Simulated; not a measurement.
# Ba2Lu2S4, LDA +U: a self-consistent calculation at fixed positions

Program: an electronic-structure code (development build), plane waves with its own PAW datasets. The cell is a known structure type with other elements put in, at an estimated volume. It was generated, and needn't be a real material.

## Input

Lengths are in Å, energies in eV and positions fractional. Keys for the starting density, mixing and convergence are left out.

```yaml
crystal:
  lattice:
    - [4.518166, 0.0, 0.0]
    - [0.0, 5.084235, 0.0]
    - [0.0, 0.0, 10.01375]
  atoms:
    - { symbol: Ba, position: [0.25, 0.75, 0.32245] }
    - { symbol: Ba, position: [0.75, 0.25, 0.67755] }
    - { symbol: Lu, position: [0.75, 0.25, 0.0906] }
    - { symbol: Lu, position: [0.25, 0.75, 0.9094] }
    - { symbol: S, position: [0.75, 0.75, 0.0557] }
    - { symbol: S, position: [0.25, 0.25, 0.9443] }
    - { symbol: S, position: [0.75, 0.25, 0.3473] }
    - { symbol: S, position: [0.25, 0.75, 0.6527] }
kpoints:
  mp_grid: { grid: [4, 4, 2], shift: [0.0, 0.5, 0.0] }
magnetization:
  spin_polarized: false
scf:
  occupations: { method: fermi_dirac }
  lower_state_search: "off"
hamiltonian:
  pseudopotentials: { kind: paw }
  xc: lda
  hubbard:
    projectors: all-electron-ortho-atomic
    sites: [{ species: Lu, l: f, u_eff: 6.97 }]
basis:
  ecutwfc: 420
```

## Result

- Free energy: -44038.1667 eV per cell, -5504.7708 eV per atom (its zero depends on the PAW datasets)
- Energy extrapolated to zero smearing: -44038.0791 eV per cell
- Valence electrons: 94
- k-points at the start of the run: 12
- Spin: not polarised

Electrons near each atom are the smooth valence density's integral over a sphere (radii in Å: Ba 1.40, Lu 1.40, S 1.32). The spheres may overlap, only waves up to 11 Å⁻¹ are summed, and the values aren't ionic charges.

| Atom | Electrons |
|---|---|
| Ba 1 | 7.32 |
| Ba 2 | 7.32 |
| Lu 3 | 23.07 |
| Lu 4 | 23.07 |
| S 5 | 5.49 |
| S 6 | 5.49 |
| S 7 | 5.27 |
| S 8 | 5.27 |

Eigenvalues of the Hubbard occupation matrices (for one spin):

- Lu 3 4f: 1.00 1.00 1.00 1.00 1.00 1.00 1.00
- Lu 4 4f: 1.00 1.00 1.00 1.00 1.00 1.00 1.00

Long-wave Fourier components of the smooth valence density, as its integral over the cell times exp(-iG·r), in electrons:

| h k l | d, Å | Re | Im |
|---|---|---|---|
| 0 0 1 | 10.014 | 36.5 | 0.00 |
| 0 0 2 | 5.007 | 13.8 | 0.00 |
| 0 1 1 | 4.533 | -15.9 | 0.00 |
| 0 1 -1 | 4.533 | 15.9 | 0.00 |
| 1 0 1 | 4.118 | 21.3 | 0.00 |
| 1 0 -1 | 4.118 | -21.3 | 0.00 |
| 0 1 2 | 3.567 | -30.3 | 0.00 |
| 0 1 -2 | 3.567 | 30.3 | 0.00 |
| 1 1 0 | 3.377 | 45.0 | 0.00 |
| 1 -1 0 | 3.377 | -45.0 | 0.00 |
| 1 0 2 | 3.354 | 37.9 | 0.00 |
| 1 0 -2 | 3.354 | -37.9 | 0.00 |
| 0 0 3 | 3.338 | 12.3 | 0.00 |
| 1 1 1 | 3.200 | 17.7 | 0.00 |

This state isn't known to be the ground state.
